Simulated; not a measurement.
# Re, r2SCAN: a self-consistent calculation at fixed positions

Program: an electronic-structure code (development build), plane waves with its own PAW datasets. The system is an isolated atom, molecule or cluster in a periodic box.

## Input

Lengths are in Å, energies in eV and positions fractional. Keys for the starting density, mixing and convergence are left out.

```yaml
crystal:
  lattice:
    - [7.947102, 0.0, 0.0]
    - [0.0, 7.691153, 0.0]
    - [0.0, 0.0, 7.712372]
  atoms:
    - { symbol: Re, position: [0.5, 0.5, 0.5], spin: 5.0 }
kpoints:
  mp_grid: { grid: [1, 1, 1], shift: [0.0, 0.0, 0.0] }
magnetization:
  spin_polarized: true
scf:
  occupations: { method: fermi_dirac }
hamiltonian:
  pseudopotentials: { kind: paw }
  xc: r2scan
basis:
  ecutwfc: 500
```

## Result

- Free energy: -10873.3515 eV per cell, -10873.3515 eV per atom (its zero depends on the PAW datasets)
- Energy extrapolated to zero smearing: -10873.3514 eV per cell
- Valence electrons: 15
- k-points at the start of the run: 1
- Spin: collinear
- Total spin moment of the cell: about 5.0 μB

Electrons near each atom are the smooth valence density's integral over a sphere (radii in Å: Re 1.40). The spheres may overlap, only waves up to 11 Å⁻¹ are summed, and the values aren't ionic charges. The spin moments are the program's own, from other spheres that don't overlap.

| Atom | Electrons | Spin moment, μB |
|---|---|---|
| Re 1 | 12.91 | 5.03 |

Long-wave Fourier components of the smooth valence density, as its integral over the cell times exp(-iG·r), in electrons:

| h k l | d, Å | Re | Im |
|---|---|---|---|
| 1 0 0 | 7.947 | -13.5 | 0.00 |
| 0 0 1 | 7.712 | -13.4 | 0.00 |
| 0 1 0 | 7.691 | -13.4 | 0.00 |
| 1 0 1 | 5.535 | 12.2 | 0.00 |
| 1 0 -1 | 5.535 | 12.2 | 0.00 |
| 1 1 0 | 5.527 | 12.2 | 0.00 |
| 1 -1 0 | 5.527 | 12.2 | 0.00 |
| 0 1 1 | 5.446 | 12.1 | 0.00 |
| 0 1 -1 | 5.446 | 12.1 | 0.00 |
| 1 1 1 | 4.492 | -11.1 | 0.00 |
| 1 1 -1 | 4.492 | -11.1 | 0.00 |
| 1 -1 1 | 4.492 | -11.1 | 0.00 |
| 1 -1 -1 | 4.492 | -11.1 | 0.00 |
| 2 0 0 | 3.974 | 10.3 | 0.00 |

This state isn't known to be the ground state.
